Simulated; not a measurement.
# Pd3Cm, a composed functional: a self-consistent calculation at fixed positions

Program: an electronic-structure code (development build), plane waves with its own PAW datasets. The cell matches entry 1524326 of the Crystallography Open Database, at 1.006 times its volume per atom.

## Input

Lengths are in Å, energies in eV and positions fractional. Keys for the starting density, mixing and convergence are left out.

```yaml
crystal:
  lattice:
    - [4.15532216, 0.0, 0.0]
    - [0.0, 4.15532216, 0.0]
    - [0.0, 0.0, 4.15532216]
  atoms:
    - { symbol: Pd, position: [0.0, 0.5, 0.5] }
    - { symbol: Pd, position: [0.5, 0.0, 0.5] }
    - { symbol: Pd, position: [0.5, 0.5, 0.0] }
    - { symbol: Cm, position: [0.0, 0.0, 0.0] }
kpoints:
  mp_grid: { grid: [4, 4, 4], shift: [0.0, 0.0, 0.0] }
magnetization:
  spin_polarized: false
scf:
  occupations: { method: fermi_dirac }
  lower_state_search: standard
hamiltonian:
  pseudopotentials: { kind: paw }
  xc: { exchange: r2scan, correlation: pbesol }
basis:
  ecutwfc: 500
```

## Result

- Free energy: -37196.1672 eV per cell, -9299.0418 eV per atom (its zero depends on the PAW datasets)
- Energy extrapolated to zero smearing: -37196.0595 eV per cell
- Valence electrons: 72
- k-points at the start of the run: 36 (the crystal's symmetry wasn't imposed)
- Spin: not polarised

Electrons near each atom are the smooth valence density's integral over a sphere (radii in Å: Pd 1.40, Cm 1.40). The spheres may overlap, only waves up to 11 Å⁻¹ are summed, and the values aren't ionic charges.

| Atom | Electrons |
|---|---|
| Pd 1 | 17.35 |
| Pd 2 | 17.35 |
| Pd 3 | 17.35 |
| Cm 4 | 15.57 |

Long-wave Fourier components of the smooth valence density, as its integral over the cell times exp(-iG·r), in electrons:

| h k l | d, Å | Re | Im |
|---|---|---|---|
| 0 0 1 | 4.155 | -1.73 | 0.00 |
| 0 1 0 | 4.155 | -1.73 | 0.00 |
| 1 0 0 | 4.155 | -1.73 | 0.00 |
| 0 1 1 | 2.938 | -2.09 | 0.00 |
| 0 1 -1 | 2.938 | -2.09 | 0.00 |
| 1 0 1 | 2.938 | -2.09 | 0.00 |
| 1 0 -1 | 2.938 | -2.09 | 0.00 |
| 1 1 0 | 2.938 | -2.09 | 0.00 |
| 1 -1 0 | 2.938 | -2.09 | 0.00 |
| 1 1 1 | 2.399 | 35.7 | 0.00 |
| 1 1 -1 | 2.399 | 35.7 | 0.00 |
| 1 -1 1 | 2.399 | 35.7 | 0.00 |
| 1 -1 -1 | 2.399 | 35.7 | 0.00 |
| 0 0 2 | 2.078 | 29.4 | 0.00 |

This state isn't known to be the ground state.
